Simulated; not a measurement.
# NdAg2In, BLYP: a self-consistent calculation at fixed positions

Program: an electronic-structure code (development build), plane waves with its own PAW datasets. The cell matches entry 1509647 of the Crystallography Open Database, at 0.983 times its volume per atom.

## Input

Lengths are in Å, energies in eV and positions fractional. Keys for the starting density, mixing and convergence are left out.

```yaml
crystal:
  lattice:
    - [0.0, 3.501618, 3.501618]
    - [3.501618, 0.0, 3.501618]
    - [3.501618, 3.501618, 0.0]
  atoms:
    - { symbol: Nd, position: [0.5, 0.5, 0.5] }
    - { symbol: Ag, position: [0.25, 0.25, 0.25] }
    - { symbol: Ag, position: [0.75, 0.75, 0.75] }
    - { symbol: In, position: [0.0, 0.0, 0.0] }
kpoints:
  mp_grid: { grid: [5, 5, 5], shift: [0.0, 0.0, 0.0] }
magnetization:
  spin_polarized: false
scf:
  occupations: { method: fermi_dirac }
  lower_state_search: "off"
hamiltonian:
  pseudopotentials: { kind: paw }
  xc: blyp
basis:
  ecutwfc: 420
```

## Result

- Free energy: -28175.6806 eV per cell, -7043.9202 eV per atom (its zero depends on the PAW datasets)
- Energy extrapolated to zero smearing: -28175.4028 eV per cell
- Valence electrons: 65
- k-points at the start of the run: 10
- Spin: not polarised

Electrons near each atom are the smooth valence density's integral over a sphere (radii in Å: Nd 1.40, Ag 1.40, In 1.40). The spheres may overlap, only waves up to 11 Å⁻¹ are summed, and the values aren't ionic charges.

| Atom | Electrons |
|---|---|
| Nd 1 | 11.61 |
| Ag 2 | 18.18 |
| Ag 3 | 18.18 |
| In 4 | 11.53 |

Long-wave Fourier components of the smooth valence density, as its integral over the cell times exp(-iG·r), in electrons:

| h k l | d, Å | Re | Im |
|---|---|---|---|
| 0 0 1 | 4.043 | 0.55 | 0.00 |
| 0 1 0 | 4.043 | 0.55 | 0.00 |
| 1 0 0 | 4.043 | 0.55 | 0.00 |
| 1 1 1 | 4.043 | 0.55 | 0.00 |
| 0 1 1 | 3.502 | -11.6 | 0.00 |
| 1 0 1 | 3.502 | -11.6 | 0.00 |
| 1 1 0 | 3.502 | -11.6 | 0.00 |
| 0 1 -1 | 2.476 | 32.6 | 0.00 |
| 1 0 -1 | 2.476 | 32.6 | 0.00 |
| 1 1 2 | 2.476 | 32.6 | 0.00 |
| 1 2 1 | 2.476 | 32.6 | 0.00 |
| 1 -1 0 | 2.476 | 32.6 | 0.00 |
| 2 1 1 | 2.476 | 32.6 | 0.00 |
| 1 1 -1 | 2.112 | 1.45 | 0.00 |

This state isn't known to be the ground state.
